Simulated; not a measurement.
# Os2O2, r2SCAN: a self-consistent calculation at fixed positions

Program: an electronic-structure code (development build), plane waves with its own PAW datasets. The cell is a known structure type with other elements put in, at an estimated volume. It was generated, and needn't be a real material.

## Input

Lengths are in Å, energies in eV and positions fractional. Keys for the starting density, mixing and convergence are left out.

```yaml
crystal:
  lattice:
    - [3.31577334, 0.0, 0.0]
    - [0.0, 3.31577334, 0.0]
    - [0.0, 0.0, 4.19609206]
  atoms:
    - { symbol: Os, position: [0.0, 0.5, 0.2355] }
    - { symbol: Os, position: [0.5, 0.0, 0.7645] }
    - { symbol: O, position: [0.0, 0.0, 0.0] }
    - { symbol: O, position: [0.5, 0.5, 0.0] }
kpoints:
  mp_grid: { grid: [5, 5, 4], shift: [0.0, 0.0, 0.0] }
magnetization:
  spin_polarized: false
scf:
  occupations: { method: fermi_dirac, width: 0.039 }
  lower_state_search: "off"
hamiltonian:
  pseudopotentials: { kind: paw }
  xc: r2scan
basis:
  ecutwfc: 500
```

## Result

- Free energy: -23924.1577 eV per cell, -5981.0394 eV per atom (its zero depends on the PAW datasets)
- Energy extrapolated to zero smearing: -23924.1557 eV per cell
- Valence electrons: 44
- k-points at the start of the run: 18
- Spin: not polarised

Electrons near each atom are the smooth valence density's integral over a sphere (radii in Å: Os 1.40, O 0.95). The spheres may overlap, only waves up to 11 Å⁻¹ are summed, and the values aren't ionic charges.

| Atom | Electrons |
|---|---|
| Os 1 | 15.47 |
| Os 2 | 15.47 |
| O 3 | 6.06 |
| O 4 | 6.06 |

Long-wave Fourier components of the smooth valence density, as its integral over the cell times exp(-iG·r), in electrons:

| h k l | d, Å | Re | Im |
|---|---|---|---|
| 0 0 1 | 4.196 | 12.1 | 0.00 |
| 0 1 1 | 2.602 | 0.00 | 15.3 |
| 0 1 -1 | 2.602 | 0.00 | -15.3 |
| 1 0 1 | 2.602 | 0.00 | -15.3 |
| 1 0 -1 | 2.602 | 0.00 | 15.3 |
| 1 1 0 | 2.345 | -6.35 | 0.00 |
| 1 -1 0 | 2.345 | -6.35 | 0.00 |
| 0 0 2 | 2.098 | -4.40 | 0.00 |
| 1 1 1 | 2.047 | 5.17 | 0.00 |
| 1 1 -1 | 2.047 | 5.17 | 0.00 |
| 1 -1 1 | 2.047 | 5.17 | 0.00 |
| 1 -1 -1 | 2.047 | 5.17 | 0.00 |
| 0 1 2 | 1.773 | 0.00 | 1.66 |
| 0 1 -2 | 1.773 | 0.00 | -1.66 |

This state isn't known to be the ground state.
